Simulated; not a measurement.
# O6Bi2Ag2, PBE: a self-consistent calculation at fixed positions

Program: an electronic-structure code (development build), plane waves with its own PAW datasets. The cell is disordered. It was generated, and needn't be a real material.

## Input

Lengths are in Å, energies in eV and positions fractional. Keys for the starting density, mixing and convergence are left out.

```yaml
crystal:
  lattice:
    - [5.249884, 0.203872, -0.46562]
    - [-0.521468, 5.14062, 0.661645]
    - [-0.057627, 0.640445, 5.607414]
  atoms:
    - { symbol: O, position: [0.767823, 0.174809, 0.486595] }
    - { symbol: O, position: [0.135125, 0.914767, 0.404455] }
    - { symbol: O, position: [0.649791, 0.420099, 0.78274] }
    - { symbol: O, position: [0.639616, 0.809522, 0.549557] }
    - { symbol: O, position: [0.960603, 0.188331, 0.164595] }
    - { symbol: O, position: [0.058192, 0.982321, 0.935903] }
    - { symbol: Bi, position: [0.488387, 0.073019, 0.12808] }
    - { symbol: Bi, position: [0.330306, 0.43157, 0.426727] }
    - { symbol: Ag, position: [0.820297, 0.618323, 0.207659] }
    - { symbol: Ag, position: [0.20412, 0.563406, 0.878305] }
kpoints:
  mp_grid: { grid: [4, 4, 4], shift: [0.0, 0.0, 0.0] }
magnetization:
  spin_polarized: false
scf:
  occupations: { method: fermi_dirac }
  lower_state_search: "off"
hamiltonian:
  pseudopotentials: { kind: paw }
  xc: pbe
basis:
  ecutwfc: 420
```

## Result

- Free energy: -43358.9822 eV per cell, -4335.8982 eV per atom (its zero depends on the PAW datasets)
- Energy extrapolated to zero smearing: -43358.8896 eV per cell
- Valence electrons: 104
- k-points at the start of the run: 36
- Spin: not polarised

Electrons near each atom are the smooth valence density's integral over a sphere (radii in Å: O 0.95, Bi 1.40, Ag 1.40). The spheres may overlap, only waves up to 11 Å⁻¹ are summed, and the values aren't ionic charges.

| Atom | Electrons |
|---|---|
| O 1 | 5.30 |
| O 2 | 5.34 |
| O 3 | 5.35 |
| O 4 | 5.29 |
| O 5 | 5.32 |
| O 6 | 5.35 |
| Bi 7 | 12.62 |
| Bi 8 | 12.62 |
| Ag 9 | 17.92 |
| Ag 10 | 17.86 |

Long-wave Fourier components of the smooth valence density, as its integral over the cell times exp(-iG·r), in electrons:

| h k l | d, Å | Re | Im |
|---|---|---|---|
| 0 0 1 | 5.463 | 7.62 | -17.2 |
| 1 0 0 | 5.244 | 2.30 | -2.60 |
| 0 1 0 | 5.051 | -15.2 | 3.42 |
| 0 1 1 | 4.236 | -2.79 | -4.49 |
| 1 0 -1 | 3.941 | -5.04 | -3.20 |
| 1 -1 0 | 3.737 | -0.42 | -2.01 |
| 1 0 1 | 3.643 | 20.4 | -7.22 |
| 1 1 0 | 3.547 | -2.76 | 12.8 |
| 1 -1 -1 | 3.478 | 3.68 | -1.54 |
| 0 1 -1 | 3.340 | -0.85 | 9.20 |
| 1 1 1 | 3.139 | -14.1 | 17.8 |
| 1 1 -1 | 2.834 | 3.49 | -15.2 |
| 1 -1 1 | 2.800 | -22.5 | -10.3 |
| 0 0 2 | 2.732 | 0.19 | 7.42 |

This state isn't known to be the ground state.
